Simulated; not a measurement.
# I2CH2, PBE: a self-consistent calculation at fixed positions

Program: an electronic-structure code (development build), plane waves with its own PAW datasets. The cell is strained, with displaced atoms. It was generated, and needn't be a real material.

## Input

Lengths are in Å, energies in eV and positions fractional. Keys for the starting density, mixing and convergence are left out.

```yaml
crystal:
  lattice:
    - [-3.56035, -0.065648, 2.350326]
    - [3.521536, 0.104926, 2.290327]
    - [0.131776, 6.356385, 2.374141]
  atoms:
    - { symbol: I, position: [0.106786, 0.099197, 0.293832] }
    - { symbol: I, position: [0.411706, 0.401871, 0.74036] }
    - { symbol: C, position: [0.014276, 0.017278, 0.006811] }
    - { symbol: H, position: [0.805863, 0.031401, 0.989769] }
    - { symbol: H, position: [0.013705, 0.768327, 0.006914] }
kpoints:
  mp_grid: { grid: [5, 5, 3], shift: [0.5, 0.0, 0.0] }
magnetization:
  spin_polarized: false
scf:
  occupations: { method: fermi_dirac }
  lower_state_search: "off"
hamiltonian:
  pseudopotentials: { kind: paw }
  xc: pbe
basis:
  ecutwfc: 420
```

## Result

- Free energy: -15307.3131 eV per cell, -3061.4626 eV per atom (its zero depends on the PAW datasets)
- Energy extrapolated to zero smearing: -15307.3131 eV per cell
- Valence electrons: 40
- k-points at the start of the run: 38
- Spin: not polarised

Electrons near each atom are the smooth valence density's integral over a sphere (radii in Å: I 1.40, C 1.06, H 0.66). The spheres may overlap, only waves up to 11 Å⁻¹ are summed, and the values aren't ionic charges.

| Atom | Electrons |
|---|---|
| I 1 | 15.13 |
| I 2 | 15.19 |
| C 3 | 4.47 |
| H 4 | 1.10 |
| H 5 | 0.93 |

Long-wave Fourier components of the smooth valence density, as its integral over the cell times exp(-iG·r), in electrons:

| h k l | d, Å | Re | Im |
|---|---|---|---|
| 0 0 1 | 6.330 | 0.30 | 0.39 |
| 1 0 0 | 3.749 | 2.93 | -13.3 |
| 0 1 1 | 3.725 | 1.76 | -16.4 |
| 1 0 1 | 3.725 | 0.92 | -16.3 |
| 0 1 0 | 3.642 | 3.44 | -13.3 |
| 1 -1 0 | 3.538 | 25.6 | -1.19 |
| 0 0 2 | 3.165 | -15.9 | 4.11 |
| 1 -1 -1 | 3.153 | -0.86 | -0.06 |
| 1 -1 1 | 3.027 | -0.64 | 0.46 |
| 0 1 2 | 2.904 | 6.43 | 15.9 |
| 1 0 -1 | 2.886 | 2.24 | 18.1 |
| 1 0 2 | 2.852 | 7.13 | 15.3 |
| 0 1 -1 | 2.788 | 1.03 | 17.3 |
| 1 -1 -2 | 2.417 | -13.1 | -2.28 |

This state isn't known to be the ground state.
